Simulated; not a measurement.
# Sn2Mo2, PBE: a self-consistent calculation at fixed positions

Program: an electronic-structure code (development build), plane waves with its own PAW datasets. The cell is a known structure type with other elements put in, at an estimated volume. It was generated, and needn't be a real material.

## Input

Lengths are in Å, energies in eV and positions fractional. Keys for the starting density, mixing and convergence are left out.

```yaml
crystal:
  lattice:
    - [4.06736606, 0.0, 0.0]
    - [0.0, 4.06736606, 0.0]
    - [0.0, 0.0, 5.17353666]
  atoms:
    - { symbol: Sn, position: [0.0, 0.5, 0.2385] }
    - { symbol: Sn, position: [0.5, 0.0, 0.7615] }
    - { symbol: Mo, position: [0.0, 0.0, 0.0], spin: 2, spin_axis: [0.0, 0.0, 1.0] }
    - { symbol: Mo, position: [0.5, 0.5, 0.0], spin: -2, spin_axis: [0.0, 0.0, 1.0] }
kpoints:
  mp_grid: { grid: [5, 5, 4], shift: [0.0, 0.0, 0.0] }
magnetization:
  noncollinear: true
  spin_orbit: false
scf:
  occupations: { method: fermi_dirac, width: 0.0353 }
hamiltonian:
  pseudopotentials: { kind: paw }
  xc: pbe
basis:
  ecutwfc: 420
```

## Result

- Free energy: -21950.8725 eV per cell, -5487.7181 eV per atom (its zero depends on the PAW datasets)
- Energy extrapolated to zero smearing: -21950.8653 eV per cell
- Valence electrons: 56
- k-points at the start of the run: 100 (the crystal's symmetry wasn't imposed)
- Spin: spinor wavefunctions, with every site's spin moment under 0.01 μB

Electrons near each atom are the smooth valence density's integral over a sphere (radii in Å: Sn 1.40, Mo 1.40). The spheres may overlap, only waves up to 11 Å⁻¹ are summed, and the values aren't ionic charges.

| Atom | Electrons |
|---|---|
| Sn 1 | 13.11 |
| Sn 2 | 13.11 |
| Mo 3 | 13.38 |
| Mo 4 | 13.38 |

Long-wave Fourier components of the smooth valence density, as its integral over the cell times exp(-iG·r), in electrons:

| h k l | d, Å | Re | Im |
|---|---|---|---|
| 0 0 1 | 5.173 | 24.3 | 0.00 |
| 0 1 1 | 3.197 | 0.00 | 17.1 |
| 0 1 -1 | 3.197 | 0.00 | -17.1 |
| 1 0 1 | 3.197 | 0.00 | -17.1 |
| 1 0 -1 | 3.197 | 0.00 | 17.1 |
| 1 1 0 | 2.876 | -0.79 | 0.00 |
| 1 -1 0 | 2.876 | -0.79 | 0.00 |
| 0 0 2 | 2.587 | -1.08 | 0.00 |
| 1 1 1 | 2.514 | 11.4 | 0.00 |
| 1 1 -1 | 2.514 | 11.4 | 0.00 |
| 1 -1 1 | 2.514 | 11.4 | 0.00 |
| 1 -1 -1 | 2.514 | 11.4 | 0.00 |
| 0 1 2 | 2.183 | 0.00 | 1.92 |
| 0 1 -2 | 2.183 | 0.00 | -1.92 |

This state isn't known to be the ground state.
